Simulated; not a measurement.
# Ca4Bi2Se, PBE with spin-orbit coupling: a self-consistent calculation at fixed positions

Program: an electronic-structure code (development build), plane waves with its own PAW datasets. The cell is a crystal's, with a point defect. It was generated, and needn't be a real material.

## Input

Lengths are in Å, energies in eV and positions fractional. Keys for the starting density, mixing and convergence are left out.

```yaml
crystal:
  lattice:
    - [0.023843, 5.064988, 0.032143]
    - [4.876788, 0.023843, 0.002885]
    - [2.44526, 2.488097, -8.476271]
  atoms:
    - { symbol: Ca, position: [0.504535, 0.033496, 0.999033] }
    - { symbol: Ca, position: [0.018478, 0.50296, 0.98961] }
    - { symbol: Ca, position: [0.33043, 0.348019, 0.343807] }
    - { symbol: Ca, position: [0.672233, 0.661402, 0.675501] }
    - { symbol: Bi, position: [0.117467, 0.126258, 0.726067] }
    - { symbol: Bi, position: [0.854155, 0.857188, 0.285721] }
    - { symbol: Se, position: [0.239181, 0.72976, 0.468683] }
kpoints:
  mp_grid: { grid: [4, 4, 2], shift: [0.0, 0.5, 0.0] }
magnetization:
  noncollinear: true
  spin_orbit: true
scf:
  occupations: { method: cold, width: 0.278 }
hamiltonian:
  pseudopotentials: { kind: paw_fr }
  xc: pbe
basis:
  ecutwfc: 420
```

## Result

- Free energy: -37617.3732 eV per cell, -5373.9105 eV per atom (its zero depends on the PAW datasets)
- Energy extrapolated to zero smearing: -37617.3723 eV per cell
- Valence electrons: 86
- k-points at the start of the run: 16
- Spin: spinor wavefunctions, with every site's spin moment under 0.01 μB

Electrons near each atom are the smooth valence density's integral over a sphere (radii in Å: Ca 1.40, Bi 1.40, Se 1.40). The spheres may overlap, only waves up to 11 Å⁻¹ are summed, and the values aren't ionic charges.

| Atom | Electrons |
|---|---|
| Ca 1 | 8.42 |
| Ca 2 | 8.44 |
| Ca 3 | 8.63 |
| Ca 4 | 8.41 |
| Bi 5 | 13.00 |
| Bi 6 | 12.95 |
| Se 7 | 15.21 |

Long-wave Fourier components of the smooth valence density, as its integral over the cell times exp(-iG·r), in electrons:

| h k l | d, Å | Re | Im |
|---|---|---|---|
| 0 0 1 | 8.493 | -11.0 | -1.56 |
| 1 0 0 | 4.871 | 9.22 | -13.0 |
| 1 0 1 | 4.836 | 2.28 | 14.4 |
| 0 1 0 | 4.689 | 4.78 | 13.0 |
| 0 1 1 | 4.686 | 11.4 | -13.8 |
| 0 0 2 | 4.247 | -0.54 | 8.44 |
| 1 0 -1 | 3.799 | -1.92 | 9.96 |
| 1 0 2 | 3.751 | 0.92 | -12.9 |
| 0 1 -1 | 3.697 | -4.57 | -14.3 |
| 0 1 2 | 3.693 | -10.6 | 7.13 |
| 1 1 1 | 3.530 | 7.64 | -2.09 |
| 1 -1 0 | 3.496 | 6.75 | 1.15 |
| 1 1 0 | 3.271 | -7.65 | 4.42 |
| 1 1 2 | 3.248 | -13.1 | 8.45 |

This state isn't known to be the ground state.
